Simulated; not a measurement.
# CH4, r2SCAN: a self-consistent calculation at fixed positions

Program: an electronic-structure code (development build), plane waves with its own PAW datasets. The system is an isolated atom, molecule or cluster in a periodic box.

## Input

Lengths are in Å, energies in eV and positions fractional. Keys for the starting density, mixing and convergence are left out.

```yaml
crystal:
  lattice:
    - [13.1743, 0.0, 0.0]
    - [0.0, 13.063197, 0.0]
    - [0.0, 0.0, 13.16943]
  atoms:
    - { symbol: C, position: [0.496276763, 0.475781185, 0.489058553] }
    - { symbol: H, position: [0.524442936, 0.556389265, 0.476833266] }
    - { symbol: H, position: [0.560130353, 0.443610735, 0.442897404] }
    - { symbol: H, position: [0.439869647, 0.474722996, 0.440032282] }
    - { symbol: H, position: [0.491976484, 0.452668563, 0.559967718] }
kpoints:
  mp_grid: { grid: [1, 1, 1], shift: [0.0, 0.0, 0.0] }
magnetization:
  spin_polarized: false
scf:
  occupations: { method: fixed }
  lower_state_search: "off"
hamiltonian:
  pseudopotentials: { kind: paw }
  xc: r2scan
basis:
  ecutwfc: 500
```

## Result

- Free energy: -315.8981 eV per cell, -63.1796 eV per atom (its zero depends on the PAW datasets)
- Valence electrons: 8
- k-points at the start of the run: 1
- Spin: not polarised

Electrons near each atom are the smooth valence density's integral over a sphere (radii in Å: C 1.06, H 0.66). The spheres may overlap, only waves up to 11 Å⁻¹ are summed, and the values aren't ionic charges.

| Atom | Electrons |
|---|---|
| C 1 | 4.77 |
| H 2 | 0.83 |
| H 3 | 0.84 |
| H 4 | 1.02 |
| H 5 | 1.01 |

Long-wave Fourier components of the smooth valence density, as its integral over the cell times exp(-iG·r), in electrons:

| h k l | d, Å | Re | Im |
|---|---|---|---|
| 1 0 0 | 13.174 | -7.65 | 0.01 |
| 0 0 1 | 13.169 | -7.60 | -0.74 |
| 0 1 0 | 13.063 | -7.58 | -1.03 |
| 1 0 1 | 9.314 | 7.30 | 0.67 |
| 1 0 -1 | 9.314 | 7.25 | -0.69 |
| 1 1 0 | 9.276 | 7.24 | 0.99 |
| 1 -1 0 | 9.276 | 7.25 | -0.96 |
| 0 1 1 | 9.274 | 7.13 | 1.66 |
| 0 1 -1 | 9.274 | 7.28 | 0.26 |
| 1 1 1 | 7.584 | -6.84 | -1.59 |
| 1 1 -1 | 7.584 | -6.93 | -0.26 |
| 1 -1 1 | 7.584 | -6.98 | 0.28 |
| 1 -1 -1 | 7.584 | -6.82 | 1.53 |
| 2 0 0 | 6.587 | 6.71 | -0.01 |

This state isn't known to be the ground state.
